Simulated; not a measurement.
# GaO2H2, PBE: a self-consistent calculation at fixed positions

Program: an electronic-structure code (development build), plane waves with its own PAW datasets. The cell is a known structure type with other elements put in, at an estimated volume. It was generated, and needn't be a real material.

## Input

Lengths are in Å, energies in eV and positions fractional. Keys for the starting density, mixing and convergence are left out.

```yaml
crystal:
  lattice:
    - [3.327626, 0.0, 0.0]
    - [-1.663813, 2.881811, 0.0]
    - [0.0, 0.0, 4.901831]
  atoms:
    - { symbol: Ga, position: [0.0, 0.0, 0.0] }
    - { symbol: O, position: [0.3333, 0.6667, 0.2153] }
    - { symbol: O, position: [0.6667, 0.3333, 0.7847] }
    - { symbol: H, position: [0.3333, 0.6667, 0.4537] }
    - { symbol: H, position: [0.6667, 0.3333, 0.5463] }
kpoints:
  mp_grid: { grid: [6, 6, 4], shift: [0.0, 0.0, 0.5] }
magnetization:
  spin_polarized: false
scf:
  occupations: { method: fermi_dirac, width: 0.1017 }
  lower_state_search: "off"
hamiltonian:
  pseudopotentials: { kind: paw }
  xc: pbe
basis:
  ecutwfc: 420
```

## Result

- Free energy: -4948.1295 eV per cell, -989.6259 eV per atom (its zero depends on the PAW datasets)
- Energy extrapolated to zero smearing: -4948.1155 eV per cell
- Valence electrons: 27
- k-points at the start of the run: 42
- Spin: not polarised

Electrons near each atom are the smooth valence density's integral over a sphere (radii in Å: Ga 1.40, O 0.95, H 0.66). The spheres may overlap, only waves up to 11 Å⁻¹ are summed, and the values aren't ionic charges.

| Atom | Electrons |
|---|---|
| Ga 1 | 11.99 |
| O 2 | 5.65 |
| O 3 | 5.65 |
| H 4 | 0.68 |
| H 5 | 0.68 |

Long-wave Fourier components of the smooth valence density, as its integral over the cell times exp(-iG·r), in electrons:

| h k l | d, Å | Re | Im |
|---|---|---|---|
| 0 0 1 | 4.902 | 11.9 | 0.00 |
| 0 1 0 | 2.882 | 4.01 | 0.00 |
| 1 0 0 | 2.882 | 4.01 | 0.00 |
| 1 -1 0 | 2.882 | 4.00 | 0.00 |
| 1 0 1 | 2.484 | 0.95 | 0.00 |
| 1 0 -1 | 2.484 | 14.4 | 0.00 |
| 0 1 1 | 2.484 | 14.4 | 0.00 |
| 0 1 -1 | 2.484 | 0.95 | 0.00 |
| 1 -1 1 | 2.484 | 14.4 | 0.00 |
| 1 -1 -1 | 2.484 | 0.96 | 0.00 |
| 0 0 2 | 2.451 | 1.74 | 0.00 |
| 0 1 2 | 1.867 | 10.6 | 0.00 |
| 0 1 -2 | 1.867 | 7.18 | 0.00 |
| 1 0 2 | 1.867 | 7.18 | 0.00 |

This state isn't known to be the ground state.
